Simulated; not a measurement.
# As4Cu2H2, PBE: a self-consistent calculation at fixed positions

Program: an electronic-structure code (development build), plane waves with its own PAW datasets. The cell is disordered. It was generated, and needn't be a real material.

## Input

Lengths are in Å, energies in eV and positions fractional. Keys for the starting density, mixing and convergence are left out.

```yaml
crystal:
  lattice:
    - [3.895961, -0.938139, 0.119737]
    - [-0.148841, 5.499736, 0.055152]
    - [-0.022341, 0.103472, 5.84023]
  atoms:
    - { symbol: As, position: [0.791508, 0.747627, 0.780636] }
    - { symbol: As, position: [0.174425, 0.443809, 0.692231] }
    - { symbol: Cu, position: [0.867328, 0.934444, 0.217467] }
    - { symbol: Cu, position: [0.42258, 0.076643, 0.889603] }
    - { symbol: H, position: [0.72992, 0.370277, 0.086094] }
    - { symbol: H, position: [0.141199, 0.098873, 0.549488] }
    - { symbol: As, position: [0.62774, 0.297705, 0.430798] }
    - { symbol: As, position: [0.247318, 0.500608, 0.149615] }
kpoints:
  mp_grid: { grid: [5, 4, 3], shift: [0.5, 0.5, 0.0] }
magnetization:
  spin_polarized: false
scf:
  occupations: { method: fermi_dirac, width: 0.0604 }
  lower_state_search: "off"
hamiltonian:
  pseudopotentials: { kind: paw }
  xc: pbe
basis:
  ecutwfc: 420
```

## Result

- Free energy: -32701.3446 eV per cell, -4087.6681 eV per atom (its zero depends on the PAW datasets)
- Energy extrapolated to zero smearing: -32701.3241 eV per cell
- Valence electrons: 100
- k-points at the start of the run: 30
- Spin: not polarised

Electrons near each atom are the smooth valence density's integral over a sphere (radii in Å: As 1.40, Cu 1.40, H 0.66). The spheres may overlap, only waves up to 11 Å⁻¹ are summed, and the values aren't ionic charges.

| Atom | Electrons |
|---|---|
| As 1 | 13.85 |
| As 2 | 14.01 |
| Cu 3 | 18.08 |
| Cu 4 | 18.21 |
| H 5 | 0.56 |
| H 6 | 0.55 |
| As 7 | 13.92 |
| As 8 | 13.81 |

Long-wave Fourier components of the smooth valence density, as its integral over the cell times exp(-iG·r), in electrons:

| h k l | d, Å | Re | Im |
|---|---|---|---|
| 0 0 1 | 5.836 | 10.6 | 2.97 |
| 0 1 0 | 5.310 | 2.25 | -6.01 |
| 0 1 1 | 3.997 | 11.6 | 4.88 |
| 1 0 0 | 3.870 | -2.59 | 2.21 |
| 0 1 -1 | 3.861 | 14.3 | 13.5 |
| 1 -1 0 | 3.607 | 9.37 | 2.18 |
| 1 0 1 | 3.271 | 6.33 | -18.0 |
| 1 0 -1 | 3.181 | -12.4 | -1.63 |
| 1 -1 1 | 3.074 | 13.2 | -5.79 |
| 1 -1 -1 | 3.062 | -9.13 | 8.95 |
| 0 0 2 | 2.918 | -22.8 | 2.82 |
| 1 1 0 | 2.799 | -16.9 | 34.8 |
| 0 2 0 | 2.655 | 16.7 | 9.61 |
| 0 1 2 | 2.596 | 7.47 | 0.92 |

This state isn't known to be the ground state.
